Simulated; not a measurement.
# NC4SiSH9, PBE: a self-consistent calculation at fixed positions

Program: an electronic-structure code (development build), plane waves with its own PAW datasets. The system is an isolated atom, molecule or cluster in a periodic box.

## Input

Lengths are in Å, energies in eV and positions fractional. Keys for the starting density, mixing and convergence are left out.

```yaml
crystal:
  lattice:
    - [13.932045, 0.0, 0.0]
    - [0.0, 16.428328, 0.0]
    - [0.0, 0.0, 17.37692]
  atoms:
    - { symbol: "N", position: [0.521987546, 0.543378987, 0.667067617] }
    - { symbol: C, position: [0.518127004, 0.459375045, 0.632484946] }
    - { symbol: C, position: [0.475421427, 0.59575519, 0.608084385] }
    - { symbol: C, position: [0.534980379, 0.605674727, 0.537273915] }
    - { symbol: C, position: [0.518671611, 0.561293966, 0.473411926] }
    - { symbol: Si, position: [0.492235461, 0.50862246, 0.399607711] }
    - { symbol: S, position: [0.424095802, 0.390340147, 0.411647496] }
    - { symbol: H, position: [0.593956302, 0.558586776, 0.667902284] }
    - { symbol: H, position: [0.555593064, 0.458140599, 0.581050273] }
    - { symbol: H, position: [0.4435732, 0.441999566, 0.625342645] }
    - { symbol: H, position: [0.550128082, 0.418917464, 0.674452144] }
    - { symbol: H, position: [0.406043698, 0.573263842, 0.595812721] }
    - { symbol: H, position: [0.465076492, 0.655654615, 0.634113136] }
    - { symbol: H, position: [0.59190196, 0.648907945, 0.538503209] }
    - { symbol: H, position: [0.517900967, 0.539731885, 0.325547856] }
    - { symbol: H, position: [0.503603775, 0.344345385, 0.398157403] }
kpoints:
  mp_grid: { grid: [1, 1, 1], shift: [0.0, 0.0, 0.0] }
magnetization:
  spin_polarized: false
scf:
  occupations: { method: fixed }
  lower_state_search: "off"
hamiltonian:
  pseudopotentials: { kind: paw }
  xc: pbe
basis:
  ecutwfc: 420
```

## Result

- Free energy: -3065.8136 eV per cell, -191.6134 eV per atom (its zero depends on the PAW datasets)
- Valence electrons: 40
- k-points at the start of the run: 1
- Spin: not polarised

Electrons near each atom are the smooth valence density's integral over a sphere (radii in Å: N 1.02, C 1.06, Si 1.40, S 1.32, H 0.66). The spheres may overlap, only waves up to 11 Å⁻¹ are summed, and the values aren't ionic charges.

| Atom | Electrons |
|---|---|
| N 1 | 5.36 |
| C 2 | 4.72 |
| C 3 | 4.77 |
| C 4 | 4.62 |
| C 5 | 4.35 |
| Si 6 | 4.38 |
| S 7 | 5.50 |
| H 8 | 0.95 |
| H 9 | 0.96 |
| H 10 | 0.89 |
| H 11 | 0.89 |
| H 12 | 0.93 |
| H 13 | 0.89 |
| H 14 | 0.90 |
| H 15 | 0.74 |
| H 16 | 0.74 |

Long-wave Fourier components of the smooth valence density, as its integral over the cell times exp(-iG·r), in electrons:

| h k l | d, Å | Re | Im |
|---|---|---|---|
| 0 0 1 | 17.377 | -30.1 | 7.53 |
| 0 1 0 | 16.428 | -34.0 | 3.71 |
| 1 0 0 | 13.932 | -37.3 | -0.37 |
| 0 1 1 | 11.938 | 20.6 | -10.1 |
| 0 1 -1 | 11.938 | 30.0 | 3.84 |
| 1 0 1 | 10.870 | 25.7 | -6.86 |
| 1 0 -1 | 10.870 | 30.3 | 7.90 |
| 1 1 0 | 10.626 | 29.6 | -3.78 |
| 1 -1 0 | 10.626 | 34.0 | 3.76 |
| 1 1 1 | 9.065 | -15.5 | 10.8 |
| 1 1 -1 | 9.065 | -27.8 | -4.90 |
| 1 -1 1 | 9.065 | -27.8 | 2.35 |
| 1 -1 -1 | 9.065 | -23.2 | -9.18 |
| 0 0 2 | 8.688 | 8.64 | -7.65 |

This state isn't known to be the ground state.
